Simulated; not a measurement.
# NdSi6, PBE +U: a self-consistent calculation at fixed positions

Program: an electronic-structure code (development build), plane waves with its own PAW datasets. The cell is a known structure type with other elements put in, at an estimated volume. It was generated, and needn't be a real material.

## Input

Lengths are in Å, energies in eV and positions fractional. Keys for the starting density, mixing and convergence are left out.

```yaml
crystal:
  lattice:
    - [5.00429728, 0.0, 0.0]
    - [0.0, 5.00429728, 0.0]
    - [0.0, 0.0, 5.00429728]
  atoms:
    - { symbol: Nd, position: [0.0, 0.0, 0.0] }
    - { symbol: Si, position: [0.2043, 0.5, 0.5] }
    - { symbol: Si, position: [0.5, 0.2043, 0.5] }
    - { symbol: Si, position: [0.7957, 0.5, 0.5] }
    - { symbol: Si, position: [0.5, 0.7957, 0.5] }
    - { symbol: Si, position: [0.5, 0.5, 0.2043] }
    - { symbol: Si, position: [0.5, 0.5, 0.7957] }
kpoints:
  mp_grid: { grid: [4, 4, 4], shift: [0.0, 0.0, 0.0] }
magnetization:
  spin_polarized: false
scf:
  occupations: { method: cold, width: 0.035 }
hamiltonian:
  pseudopotentials: { kind: paw }
  xc: pbe
  hubbard:
    projectors: all-electron-ortho-atomic
    sites: [{ species: Nd, l: f, u_eff: 5.43 }]
basis:
  ecutwfc: 420
```

## Result

- Free energy: -11129.7261 eV per cell, -1589.9609 eV per atom (its zero depends on the PAW datasets)
- Energy extrapolated to zero smearing: -11129.7258 eV per cell
- Valence electrons: 38
- k-points at the start of the run: 36 (the crystal's symmetry wasn't imposed)
- Spin: not polarised

Electrons near each atom are the smooth valence density's integral over a sphere (radii in Å: Nd 1.40, Si 1.40). The spheres may overlap, only waves up to 11 Å⁻¹ are summed, and the values aren't ionic charges.

| Atom | Electrons |
|---|---|
| Nd 1 | 11.52 |
| Si 2 | 4.81 |
| Si 3 | 4.81 |
| Si 4 | 4.81 |
| Si 5 | 4.81 |
| Si 6 | 4.81 |
| Si 7 | 4.81 |

Eigenvalues of the Hubbard occupation matrices (for one spin):

- Nd 1 4f: 0.00 0.00 0.00 0.00 0.00 0.90 0.96

Long-wave Fourier components of the smooth valence density, as its integral over the cell times exp(-iG·r), in electrons:

| h k l | d, Å | Re | Im |
|---|---|---|---|
| 0 0 1 | 5.004 | 1.29 | 0.00 |
| 0 1 0 | 5.004 | 1.33 | 0.00 |
| 1 0 0 | 5.004 | 1.33 | 0.00 |
| 0 1 1 | 3.539 | 9.40 | 0.00 |
| 0 1 -1 | 3.539 | 9.40 | 0.00 |
| 1 0 1 | 3.539 | 9.40 | 0.00 |
| 1 0 -1 | 3.539 | 9.40 | 0.00 |
| 1 1 0 | 3.539 | 9.45 | 0.00 |
| 1 -1 0 | 3.539 | 9.43 | 0.00 |
| 1 1 1 | 2.889 | 7.86 | 0.00 |
| 1 1 -1 | 2.889 | 7.86 | 0.00 |
| 1 -1 1 | 2.889 | 7.85 | 0.00 |
| 1 -1 -1 | 2.889 | 7.85 | 0.00 |
| 0 0 2 | 2.502 | 6.85 | 0.00 |

This state isn't known to be the ground state.
